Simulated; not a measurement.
# NRhMn3, r2SCAN0: a self-consistent calculation at fixed positions

Program: an electronic-structure code (development build), plane waves with its own PAW datasets. The cell matches entry 1537736 of the Crystallography Open Database, at 0.967 times its volume per atom.

## Input

Lengths are in Å, energies in eV and positions fractional. Keys for the starting density, mixing and convergence are left out.

```yaml
crystal:
  lattice:
    - [3.89178781, 0.0, 0.0]
    - [0.0, 3.89178781, 0.0]
    - [0.0, 0.0, 3.89178781]
  atoms:
    - { symbol: "N", position: [0.0, 0.0, 0.0] }
    - { symbol: Rh, position: [0.5, 0.5, 0.5], spin: 1.0 }
    - { symbol: Mn, position: [0.0, 0.5, 0.5], spin: -4.5 }
    - { symbol: Mn, position: [0.5, 0.0, 0.5], spin: 4.5 }
    - { symbol: Mn, position: [0.5, 0.5, 0.0], spin: -4.5 }
kpoints:
  mp_grid: { grid: [5, 5, 5], shift: [0, 0, 0] }
magnetization:
  spin_polarized: true
scf:
  occupations: { method: fermi_dirac }
hamiltonian:
  pseudopotentials: { kind: paw }
  xc: r2scan0
basis:
  ecutwfc: 500
```

## Result

- Free energy: -18487.3844 eV per cell, -3697.4769 eV per atom (its zero depends on the PAW datasets)
- Energy extrapolated to zero smearing: -18487.3781 eV per cell
- Valence electrons: 67
- k-points at the start of the run: 18
- Spin: collinear
- Total spin moment of the cell: about -4.9 μB

Electrons near each atom are the smooth valence density's integral over a sphere (radii in Å: N 1.02, Rh 1.40, Mn 1.40). The spheres may overlap, only waves up to 11 Å⁻¹ are summed, and the values aren't ionic charges. The spin moments are the program's own, from other spheres that don't overlap.

| Atom | Electrons | Spin moment, μB |
|---|---|---|
| N 1 | 4.45 | -0.49 |
| Rh 2 | 19.94 | -0.21 |
| Mn 3 | 16.20 | -3.59 |
| Mn 4 | 16.16 | 3.58 |
| Mn 5 | 16.20 | -3.59 |

Long-wave Fourier components of the smooth valence density, as its integral over the cell times exp(-iG·r), in electrons:

| h k l | d, Å | Re | Im |
|---|---|---|---|
| 0 0 1 | 3.892 | -20.7 | 0.00 |
| 0 1 0 | 3.892 | -20.7 | 0.00 |
| 1 0 0 | 3.892 | -20.7 | 0.00 |
| 0 1 1 | 2.752 | 3.48 | 0.00 |
| 0 1 -1 | 2.752 | 3.48 | 0.00 |
| 1 0 1 | 2.752 | 3.39 | 0.00 |
| 1 0 -1 | 2.752 | 3.39 | 0.00 |
| 1 1 0 | 2.752 | 3.48 | 0.00 |
| 1 -1 0 | 2.752 | 3.48 | 0.00 |
| 1 1 1 | 2.247 | 19.7 | 0.00 |
| 1 1 -1 | 2.247 | 19.7 | 0.00 |
| 1 -1 1 | 2.247 | 19.7 | 0.00 |
| 1 -1 -1 | 2.247 | 19.7 | 0.00 |
| 0 0 2 | 1.946 | 30.4 | 0.00 |

This state isn't known to be the ground state.
